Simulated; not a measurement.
# Y2Cl2Mo2O8, PBE: a self-consistent calculation at fixed positions

Program: an electronic-structure code (development build), plane waves with its own PAW datasets. The cell matches entry 4304780 of the Crystallography Open Database, at 0.982 times its volume per atom.

## Input

Lengths are in Å, energies in eV and positions fractional. Keys for the starting density, mixing and convergence are left out.

```yaml
crystal:
  lattice:
    - [5.063735, 3.581168, 0.0]
    - [5.063735, -3.581168, 0.0]
    - [1.994943, 0.0, -6.472588]
  atoms:
    - { symbol: "Y", position: [0.22105, 0.22105, 0.88962] }
    - { symbol: "Y", position: [0.77895, 0.77895, 0.11038] }
    - { symbol: Cl, position: [0.00979, 0.00979, 0.23778] }
    - { symbol: Cl, position: [0.99021, 0.99021, 0.76222] }
    - { symbol: Mo, position: [0.36315, 0.36315, 0.2692] }
    - { symbol: Mo, position: [0.63685, 0.63685, 0.7308] }
    - { symbol: O, position: [0.2958, 0.2958, 0.5338] }
    - { symbol: O, position: [0.7042, 0.7042, 0.4662] }
    - { symbol: O, position: [0.4583, 0.4583, 0.797] }
    - { symbol: O, position: [0.5417, 0.5417, 0.203] }
    - { symbol: O, position: [0.50958, 0.88778, 0.8468] }
    - { symbol: O, position: [0.11222, 0.49042, 0.1532] }
    - { symbol: O, position: [0.49042, 0.11222, 0.1532] }
    - { symbol: O, position: [0.88778, 0.50958, 0.8468] }
kpoints:
  mp_grid: { grid: [3, 3, 3], shift: [0.0, 0.0, 0.5] }
magnetization:
  spin_polarized: false
scf:
  occupations: { method: cold, width: 0.153 }
  lower_state_search: "off"
hamiltonian:
  pseudopotentials: { kind: paw }
  xc: pbe
basis:
  ecutwfc: 420
```

## Result

- Free energy: -24323.2730 eV per cell, -1737.3766 eV per atom (its zero depends on the PAW datasets)
- Energy extrapolated to zero smearing: -24323.2730 eV per cell
- Valence electrons: 112
- k-points at the start of the run: 10
- Spin: not polarised

Electrons near each atom are the smooth valence density's integral over a sphere (radii in Å: Y 1.40, Cl 1.28, Mo 1.40, O 0.95). The spheres may overlap, only waves up to 11 Å⁻¹ are summed, and the values aren't ionic charges.

| Atom | Electrons |
|---|---|
| Y 1 | 8.88 |
| Y 2 | 8.88 |
| Cl 3 | 6.27 |
| Cl 4 | 6.27 |
| Mo 5 | 14.67 |
| Mo 6 | 14.67 |
| O 7 | 5.79 |
| O 8 | 5.79 |
| O 9 | 5.79 |
| O 10 | 5.79 |
| O 11 | 5.80 |
| O 12 | 5.80 |
| O 13 | 5.80 |
| O 14 | 5.80 |

Long-wave Fourier components of the smooth valence density, as its integral over the cell times exp(-iG·r), in electrons:

| h k l | d, Å | Re | Im |
|---|---|---|---|
| 0 0 1 | 6.473 | 16.9 | 0.00 |
| 0 1 0 | 5.757 | -16.6 | 0.00 |
| 1 0 0 | 5.757 | -16.6 | 0.00 |
| 1 1 0 | 4.839 | -23.6 | 0.00 |
| 1 0 1 | 4.733 | -5.04 | 0.00 |
| 0 1 1 | 4.733 | -5.04 | 0.00 |
| 1 1 1 | 4.575 | 18.5 | 0.00 |
| 0 1 -1 | 3.970 | 10.3 | 0.00 |
| 1 0 -1 | 3.970 | 10.3 | 0.00 |
| 1 -1 0 | 3.581 | 44.2 | 0.00 |
| 1 1 -1 | 3.422 | -28.0 | 0.00 |
| 0 0 2 | 3.236 | -27.0 | 0.00 |
| 1 1 2 | 3.153 | -5.58 | 0.00 |
| 1 -1 1 | 3.134 | -6.77 | 0.00 |

This state isn't known to be the ground state.
